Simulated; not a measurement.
# FeO3Ba, r2SCAN with spin-orbit coupling: a self-consistent calculation at fixed positions

Program: an electronic-structure code (development build), plane waves with its own PAW datasets. The cell is strained, with displaced atoms. It was generated, and needn't be a real material.

## Input

Lengths are in Å, energies in eV and positions fractional. Keys for the starting density, mixing and convergence are left out.

```yaml
crystal:
  lattice:
    - [4.082129, -0.017441, 0.007214]
    - [-0.017441, 4.024666, -0.14137]
    - [0.007214, -0.14137, 4.016591]
  atoms:
    - { symbol: Fe, position: [0.500711, 0.480542, 0.447194], spin: 4, spin_axis: [0.99999, -0.00427, 0.00177] }
    - { symbol: O, position: [0.509471, 0.506851, 0.970025] }
    - { symbol: O, position: [0.969747, 0.501466, 0.533724] }
    - { symbol: O, position: [0.541477, 0.021, 0.50491] }
    - { symbol: Ba, position: [0.068812, 0.086448, 0.011703] }
kpoints:
  mp_grid: { grid: [5, 5, 5], shift: [0.5, 0.0, 0.5] }
magnetization:
  noncollinear: true
  spin_orbit: true
scf:
  occupations: { method: fermi_dirac }
hamiltonian:
  pseudopotentials: { kind: paw_fr }
  xc: r2scan
basis:
  ecutwfc: 500
```

## Result

- Free energy: -12143.0577 eV per cell, -2428.6115 eV per atom (its zero depends on the PAW datasets)
- Energy extrapolated to zero smearing: -12143.0434 eV per cell
- Valence electrons: 44
- k-points at the start of the run: 125
- Spin: spinor wavefunctions
- Total spin moment of the cell: about (4.0, 0.0, 0.0) μB

Electrons near each atom are the smooth valence density's integral over a sphere (radii in Å: Fe 1.40, O 0.95, Ba 1.40). The spheres may overlap, only waves up to 11 Å⁻¹ are summed, and the values aren't ionic charges. The spin moments are the program's own, under a smooth weight round each atom that overlaps its neighbours', so an atom can show some of a neighbour's spin and they needn't add up to the total.

| Atom | Electrons | Spin moment (x, y, z), μB |
|---|---|---|
| Fe 1 | 15.89 | 3.36, -0.01, 0.01 |
| O 2 | 5.65 | 0.39, 0.00, 0.00 |
| O 3 | 5.63 | 0.30, 0.00, 0.00 |
| O 4 | 5.63 | 0.38, 0.00, 0.00 |
| Ba 5 | 7.46 | 0.01, 0.00, 0.00 |

Long-wave Fourier components of the smooth valence density, as its integral over the cell times exp(-iG·r), in electrons:

| h k l | d, Å | Re | Im |
|---|---|---|---|
| 1 0 0 | 4.082 | -13.0 | 0.45 |
| 0 1 0 | 4.017 | -13.3 | -4.72 |
| 0 0 1 | 4.009 | -11.9 | -2.33 |
| 0 1 -1 | 2.943 | 9.34 | -1.43 |
| 1 -1 0 | 2.875 | 9.67 | -1.44 |
| 1 0 1 | 2.865 | 8.46 | 0.28 |
| 1 0 -1 | 2.856 | 9.12 | -6.34 |
| 1 1 0 | 2.851 | 8.49 | -0.84 |
| 0 1 1 | 2.743 | 7.58 | 2.19 |
| 1 -1 1 | 2.397 | 3.69 | -1.89 |
| 1 1 -1 | 2.378 | 2.31 | -0.45 |
| 1 -1 -1 | 2.281 | 3.60 | 4.86 |
| 1 1 1 | 2.273 | 2.77 | -6.80 |
| 2 0 0 | 2.041 | 17.8 | -1.57 |

This state isn't known to be the ground state.
